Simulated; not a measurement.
# CdTlSe2, a composed functional: a self-consistent calculation at fixed positions

Program: an electronic-structure code (development build), plane waves with its own PAW datasets. The cell is a known structure type with other elements put in, at an estimated volume, with no exact symmetry. It was generated, and needn't be a real material.

## Input

Lengths are in Å, energies in eV and positions fractional. Keys for the starting density, mixing and convergence are left out.

```yaml
crystal:
  lattice:
    - [1.86437988, 3.22640084, 0.00991206]
    - [-1.88502714, 3.23832137, 0.00806644]
    - [0.00344845, 0.01939184, 7.02602648]
  atoms:
    - { symbol: Cd, position: [0.068657, 0.991756, 0.003568] }
    - { symbol: Tl, position: [0.046985, 0.963444, 0.49791] }
    - { symbol: Se, position: [0.355852, 0.340688, 0.256649] }
    - { symbol: Se, position: [0.669416, 0.678895, 0.763557] }
kpoints:
  mp_grid: { grid: [6, 6, 3], shift: [0.0, 0.0, 0.5] }
magnetization:
  spin_polarized: false
scf:
  occupations: { method: gaussian, width: 0.1405 }
  lower_state_search: "off"
hamiltonian:
  pseudopotentials: { kind: paw }
  xc: { exchange: { slater: 0.42, pbe: 0.58 }, correlation: pbe }
basis:
  ecutwfc: 420
```

## Result

- Free energy: -30287.8481 eV per cell, -7571.9620 eV per atom (its zero depends on the PAW datasets)
- Energy extrapolated to zero smearing: -30287.8404 eV per cell
- Valence electrons: 65
- k-points at the start of the run: 56
- Spin: not polarised

Electrons near each atom are the smooth valence density's integral over a sphere (radii in Å: Cd 1.40, Tl 1.40, Se 1.40). The spheres may overlap, only waves up to 11 Å⁻¹ are summed, and the values aren't ionic charges.

| Atom | Electrons |
|---|---|
| Cd 1 | 18.75 |
| Tl 2 | 11.38 |
| Se 3 | 15.10 |
| Se 4 | 15.08 |

Long-wave Fourier components of the smooth valence density, as its integral over the cell times exp(-iG·r), in electrons:

| h k l | d, Å | Re | Im |
|---|---|---|---|
| 0 0 1 | 7.026 | 7.65 | -0.58 |
| 0 0 2 | 3.513 | -1.01 | 2.58 |
| 0 1 0 | 3.252 | 10.3 | 3.10 |
| 1 0 0 | 3.234 | 7.35 | -7.04 |
| 1 1 0 | 3.232 | 10.2 | -4.24 |
| 0 1 1 | 2.954 | -12.2 | 1.16 |
| 0 1 -1 | 2.949 | 25.2 | -0.43 |
| 1 1 1 | 2.943 | 23.9 | -8.65 |
| 1 0 1 | 2.942 | -12.5 | -1.37 |
| 1 0 -1 | 2.934 | 23.3 | -3.50 |
| 1 1 -1 | 2.930 | -13.5 | -2.61 |
| 0 1 2 | 2.389 | 24.3 | -0.13 |
| 1 1 2 | 2.385 | 24.1 | -7.22 |
| 0 1 -2 | 2.384 | 25.7 | 2.75 |

This state isn't known to be the ground state.
